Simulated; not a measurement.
# Ho2LuTeO6, r2SCAN: a self-consistent calculation at fixed positions

Program: an electronic-structure code (development build), plane waves with its own PAW datasets. The cell is a known structure type with other elements put in, at an estimated volume. It was generated, and needn't be a real material.

## Input

Lengths are in Å, energies in eV and positions fractional. Keys for the starting density, mixing and convergence are left out.

```yaml
crystal:
  lattice:
    - [5.5901, 0.0, 0.0]
    - [-2.79505, 4.841175, 0.0]
    - [-2.79505, 1.613725, 4.988796]
  atoms:
    - { symbol: Ho, position: [0.29, 0.71, 0.87] }
    - { symbol: Ho, position: [0.76, 0.24, 0.28] }
    - { symbol: Lu, position: [0.993, 0.007, 0.979] }
    - { symbol: Te, position: [0.5, 0.5, 0.5] }
    - { symbol: O, position: [0.126, 0.278, 0.231] }
    - { symbol: O, position: [0.722, 0.617, 0.231] }
    - { symbol: O, position: [0.383, 0.874, 0.231] }
    - { symbol: O, position: [0.228, 0.386, 0.728] }
    - { symbol: O, position: [0.614, 0.114, 0.728] }
    - { symbol: O, position: [0.886, 0.772, 0.728] }
kpoints:
  mp_grid: { grid: [4, 4, 4], shift: [0.0, 0.0, 0.0] }
magnetization:
  spin_polarized: false
scf:
  occupations: { method: gaussian, width: 0.2508 }
  lower_state_search: standard
hamiltonian:
  pseudopotentials: { kind: paw }
  xc: r2scan
basis:
  ecutwfc: 500
```

## Result

- Free energy: -47816.8349 eV per cell, -4781.6835 eV per atom (its zero depends on the PAW datasets)
- Energy extrapolated to zero smearing: -47816.4313 eV per cell
- Valence electrons: 119
- k-points at the start of the run: 14
- Spin: not polarised

Electrons near each atom are the smooth valence density's integral over a sphere (radii in Å: Ho 1.40, Lu 1.40, Te 1.40, O 0.95). The spheres may overlap, only waves up to 11 Å⁻¹ are summed, and the values aren't ionic charges.

| Atom | Electrons |
|---|---|
| Ho 1 | 19.23 |
| Ho 2 | 19.28 |
| Lu 3 | 23.30 |
| Te 4 | 14.12 |
| O 5 | 5.80 |
| O 6 | 5.80 |
| O 7 | 5.80 |
| O 8 | 5.77 |
| O 9 | 5.77 |
| O 10 | 5.77 |

Long-wave Fourier components of the smooth valence density, as its integral over the cell times exp(-iG·r), in electrons:

| h k l | d, Å | Re | Im |
|---|---|---|---|
| 0 0 1 | 4.989 | 16.8 | -1.63 |
| 0 1 0 | 4.606 | 5.08 | -0.98 |
| 1 0 0 | 4.606 | 5.08 | 0.98 |
| 1 -1 -1 | 4.606 | 5.08 | -0.98 |
| 0 1 1 | 4.065 | 4.63 | 13.8 |
| 1 0 -1 | 4.065 | 4.63 | -13.8 |
| 1 -1 0 | 4.065 | 4.63 | 13.8 |
| 0 1 -1 | 2.961 | 42.8 | 10.7 |
| 1 -1 -2 | 2.961 | 42.8 | 10.7 |
| 1 0 1 | 2.961 | 42.8 | -10.7 |
| 1 1 0 | 2.795 | 38.7 | 0.30 |
| 1 -2 -1 | 2.795 | 38.7 | 0.30 |
| 2 -1 -1 | 2.795 | 38.7 | -0.30 |
| 0 1 2 | 2.546 | -0.22 | 11.0 |

This state isn't known to be the ground state.
